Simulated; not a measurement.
# NH3, PBE: a self-consistent calculation at fixed positions

Program: an electronic-structure code (development build), plane waves with its own PAW datasets. The system is an isolated atom, molecule or cluster in a periodic box.

## Input

Lengths are in Å, energies in eV and positions fractional. Keys for the starting density, mixing and convergence are left out.

```yaml
crystal:
  lattice:
    - [9.302628, 0.0, 0.0]
    - [0.0, 9.445483, 0.0]
    - [0.0, 0.0, 9.175204]
  atoms:
    - { symbol: "N", position: [0.481135554, 0.497321173, 0.513293335] }
    - { symbol: H, position: [0.521279058, 0.424270243, 0.436768217] }
    - { symbol: H, position: [0.430785512, 0.575729757, 0.457603767] }
    - { symbol: H, position: [0.569214488, 0.543780946, 0.563231783] }
kpoints:
  mp_grid: { grid: [1, 1, 1], shift: [0.0, 0.0, 0.0] }
magnetization:
  spin_polarized: false
scf:
  occupations: { method: fixed }
  lower_state_search: "off"
hamiltonian:
  pseudopotentials: { kind: paw }
  xc: pbe
basis:
  ecutwfc: 420
```

## Result

- Free energy: -432.6113 eV per cell, -108.1528 eV per atom (its zero depends on the PAW datasets)
- Valence electrons: 8
- k-points at the start of the run: 1
- Spin: not polarised

Electrons near each atom are the smooth valence density's integral over a sphere (radii in Å: N 1.02, H 0.66). The spheres may overlap, only waves up to 11 Å⁻¹ are summed, and the values aren't ionic charges.

| Atom | Electrons |
|---|---|
| N 1 | 5.38 |
| H 2 | 0.90 |
| H 3 | 0.97 |
| H 4 | 0.93 |

Long-wave Fourier components of the smooth valence density, as its integral over the cell times exp(-iG·r), in electrons:

| h k l | d, Å | Re | Im |
|---|---|---|---|
| 0 1 0 | 9.445 | -7.44 | 0.10 |
| 1 0 0 | 9.303 | -7.42 | -0.55 |
| 0 0 1 | 9.175 | -7.43 | 0.27 |
| 1 1 0 | 6.628 | 6.97 | 0.45 |
| 1 -1 0 | 6.628 | 6.87 | 0.57 |
| 0 1 1 | 6.581 | 6.86 | -0.39 |
| 0 1 -1 | 6.581 | 6.99 | 0.20 |
| 1 0 1 | 6.532 | 6.86 | 0.29 |
| 1 0 -1 | 6.532 | 6.96 | 0.78 |
| 1 1 1 | 5.373 | -6.39 | -0.25 |
| 1 1 -1 | 5.373 | -6.61 | -0.62 |
| 1 -1 1 | 5.373 | -6.42 | -0.21 |
| 1 -1 -1 | 5.373 | -6.37 | -0.90 |
| 0 2 0 | 4.723 | 6.02 | -0.17 |

This state isn't known to be the ground state.
